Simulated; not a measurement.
# Tl2N6NaCr, r2SCAN: a self-consistent calculation at fixed positions

Program: an electronic-structure code (development build), plane waves with its own PAW datasets. The cell is a known structure type with other elements put in, at an estimated volume. It was generated, and needn't be a real material.

## Input

Lengths are in Å, energies in eV and positions fractional. Keys for the starting density, mixing and convergence are left out.

```yaml
crystal:
  lattice:
    - [0.0, 4.221899, 4.221899]
    - [4.221899, 0.0, 4.221899]
    - [4.221899, 4.221899, 0.0]
  atoms:
    - { symbol: Tl, position: [0.25, 0.25, 0.25] }
    - { symbol: Tl, position: [0.75, 0.75, 0.75] }
    - { symbol: "N", position: [0.765, 0.235, 0.235] }
    - { symbol: "N", position: [0.235, 0.765, 0.235] }
    - { symbol: "N", position: [0.235, 0.765, 0.765] }
    - { symbol: "N", position: [0.765, 0.235, 0.765] }
    - { symbol: "N", position: [0.235, 0.235, 0.765] }
    - { symbol: "N", position: [0.765, 0.765, 0.235] }
    - { symbol: Na, position: [0.5, 0.5, 0.5] }
    - { symbol: Cr, position: [0.0, 0.0, 0.0] }
kpoints:
  mp_grid: { grid: [4, 4, 4], shift: [0.0, 0.0, 0.0] }
magnetization:
  spin_polarized: false
scf:
  occupations: { method: fermi_dirac, width: 0.0272 }
  lower_state_search: "off"
hamiltonian:
  pseudopotentials: { kind: paw }
  xc: r2scan
basis:
  ecutwfc: 500
```

## Result

- Free energy: -30080.1775 eV per cell, -3008.0177 eV per atom (its zero depends on the PAW datasets)
- Energy extrapolated to zero smearing: -30080.1503 eV per cell
- Valence electrons: 79
- k-points at the start of the run: 8
- Spin: not polarised

Electrons near each atom are the smooth valence density's integral over a sphere (radii in Å: Tl 1.40, N 1.02, Na 1.40, Cr 1.40). The spheres may overlap, only waves up to 11 Å⁻¹ are summed, and the values aren't ionic charges.

| Atom | Electrons |
|---|---|
| Tl 1 | 11.04 |
| Tl 2 | 11.04 |
| N 3 | 4.41 |
| N 4 | 4.41 |
| N 5 | 4.41 |
| N 6 | 4.41 |
| N 7 | 4.41 |
| N 8 | 4.41 |
| Na 9 | 8.84 |
| Cr 10 | 14.31 |

Long-wave Fourier components of the smooth valence density, as its integral over the cell times exp(-iG·r), in electrons:

| h k l | d, Å | Re | Im |
|---|---|---|---|
| 0 0 1 | 4.875 | 6.18 | 0.00 |
| 0 1 0 | 4.875 | 6.18 | 0.00 |
| 1 0 0 | 4.875 | 6.18 | 0.00 |
| 1 1 1 | 4.875 | 6.18 | 0.00 |
| 0 1 1 | 4.222 | 8.71 | 0.00 |
| 1 0 1 | 4.222 | 8.71 | 0.00 |
| 1 1 0 | 4.222 | 8.71 | 0.00 |
| 0 1 -1 | 2.985 | 23.3 | 0.00 |
| 1 0 -1 | 2.985 | 23.3 | 0.00 |
| 1 1 2 | 2.985 | 23.3 | 0.00 |
| 1 2 1 | 2.985 | 23.3 | 0.00 |
| 1 -1 0 | 2.985 | 23.3 | 0.00 |
| 2 1 1 | 2.985 | 23.3 | 0.00 |
| 0 1 2 | 2.546 | 1.47 | 0.00 |

This state isn't known to be the ground state.
